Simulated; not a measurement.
# GaNi2Hf, a composed functional: a self-consistent calculation at fixed positions

Program: an electronic-structure code (development build), plane waves with its own PAW datasets. The cell is a slab in vacuum. It was generated, and needn't be a real material.

## Input

Lengths are in Å, energies in eV and positions fractional. Keys for the starting density, mixing and convergence are left out.

```yaml
crystal:
  lattice:
    - [4.394168, 0.0, 0.0]
    - [2.17715, 3.769089, 0.0]
    - [0.0, 0.0, 15.463386]
  atoms:
    - { symbol: Ga, position: [0.3316, 0.308313, 0.215289] }
    - { symbol: Ni, position: [0.388814, 0.241546, 0.034476] }
    - { symbol: Ni, position: [0.966097, 0.922256, 0.164853] }
    - { symbol: Hf, position: [0.611048, 0.614627, 0.090332] }
kpoints:
  mp_grid: { grid: [5, 5, 1], shift: [0.0, 0.0, 0.0] }
magnetization:
  spin_polarized: false
scf:
  occupations: { method: fermi_dirac }
  lower_state_search: "off"
hamiltonian:
  pseudopotentials: { kind: paw }
  xc: { exchange: { slater: 0.45, rpbe: 0.55 }, correlation: lda }
basis:
  ecutwfc: 420
```

## Result

- Free energy: -31091.8546 eV per cell, -7772.9637 eV per atom (its zero depends on the PAW datasets)
- Energy extrapolated to zero smearing: -31091.8031 eV per cell
- Valence electrons: 75
- k-points at the start of the run: 13
- Spin: not polarised

Electrons near each atom are the smooth valence density's integral over a sphere (radii in Å: Ga 1.40, Ni 1.38, Hf 1.40). The spheres may overlap, only waves up to 11 Å⁻¹ are summed, and the values aren't ionic charges.

| Atom | Electrons |
|---|---|
| Ga 1 | 11.86 |
| Ni 2 | 17.48 |
| Ni 3 | 17.53 |
| Hf 4 | 23.89 |

Long-wave Fourier components of the smooth valence density, as its integral over the cell times exp(-iG·r), in electrons:

| h k l | d, Å | Re | Im |
|---|---|---|---|
| 0 0 1 | 15.463 | 50.7 | -45.3 |
| 0 0 2 | 7.732 | 6.48 | -49.3 |
| 0 0 3 | 5.154 | -13.2 | -23.5 |
| 0 0 4 | 3.866 | -4.80 | -6.29 |
| 1 0 0 | 3.805 | -16.9 | -2.57 |
| 1 1 0 | 3.788 | -2.15 | 9.02 |
| 0 1 0 | 3.769 | -4.31 | -4.31 |
| 1 0 1 | 3.695 | -18.5 | 3.75 |
| 1 0 -1 | 3.695 | -16.2 | -1.87 |
| 1 1 1 | 3.679 | 4.82 | -1.89 |
| 1 1 -1 | 3.679 | -10.7 | 4.01 |
| 0 1 1 | 3.662 | -4.94 | -2.24 |
| 0 1 -1 | 3.662 | -6.19 | -2.04 |
| 1 0 2 | 3.414 | -12.4 | 10.2 |

This state isn't known to be the ground state.
